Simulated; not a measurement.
# Si2Mn2Tm, PBE: a self-consistent calculation at fixed positions

Program: an electronic-structure code (development build), plane waves with its own PAW datasets. The cell is a crystal's, with a point defect. It was generated, and needn't be a real material.

## Input

Lengths are in Å, energies in eV and positions fractional. Keys for the starting density, mixing and convergence are left out.

```yaml
crystal:
  lattice:
    - [0.010006, 3.92307, 0.014566]
    - [3.955364, 0.010006, -0.0075]
    - [1.992683, 1.947122, -5.178743]
  atoms:
    - { symbol: Si, position: [0.758085, 0.247794, 0.480883] }
    - { symbol: Mn, position: [0.252057, 0.712643, 0.509726] }
    - { symbol: Tm, position: [0.004437, 0.061328, 0.964052] }
    - { symbol: Mn, position: [0.372419, 0.386148, 0.260772] }
    - { symbol: Si, position: [0.589114, 0.628471, 0.740246] }
kpoints:
  mp_grid: { grid: [5, 5, 4], shift: [0.0, 0.5, 0.0] }
magnetization:
  spin_polarized: false
scf:
  occupations: { method: fermi_dirac }
  lower_state_search: "off"
hamiltonian:
  pseudopotentials: { kind: paw }
  xc: pbe
basis:
  ecutwfc: 420
```

## Result

- Free energy: -21981.1597 eV per cell, -4396.2319 eV per atom (its zero depends on the PAW datasets)
- Energy extrapolated to zero smearing: -21980.9160 eV per cell
- Valence electrons: 61
- k-points at the start of the run: 51
- Spin: not polarised

Electrons near each atom are the smooth valence density's integral over a sphere (radii in Å: Si 1.40, Mn 1.40, Tm 1.40). The spheres may overlap, only waves up to 11 Å⁻¹ are summed, and the values aren't ionic charges.

| Atom | Electrons |
|---|---|
| Si 1 | 3.78 |
| Mn 2 | 15.02 |
| Tm 3 | 20.90 |
| Mn 4 | 14.97 |
| Si 5 | 3.88 |

Long-wave Fourier components of the smooth valence density, as its integral over the cell times exp(-iG·r), in electrons:

| h k l | d, Å | Re | Im |
|---|---|---|---|
| 0 0 1 | 5.182 | 2.50 | -5.54 |
| 0 1 1 | 3.700 | 10.8 | -4.57 |
| 0 1 0 | 3.691 | 3.47 | -3.40 |
| 1 0 0 | 3.678 | 7.83 | -17.9 |
| 1 0 1 | 3.660 | 9.54 | 20.5 |
| 1 1 1 | 2.792 | 14.8 | -5.44 |
| 1 -1 0 | 2.778 | 14.3 | 8.89 |
| 0 1 2 | 2.607 | 22.1 | 14.4 |
| 1 0 -1 | 2.602 | 21.0 | -0.34 |
| 0 1 -1 | 2.597 | 21.9 | -22.8 |
| 0 0 2 | 2.591 | 12.8 | 6.56 |
| 1 0 2 | 2.583 | 19.6 | 2.75 |
| 1 1 0 | 2.461 | 22.5 | 4.91 |
| 1 -1 -1 | 2.457 | 21.7 | 8.39 |

This state isn't known to be the ground state.
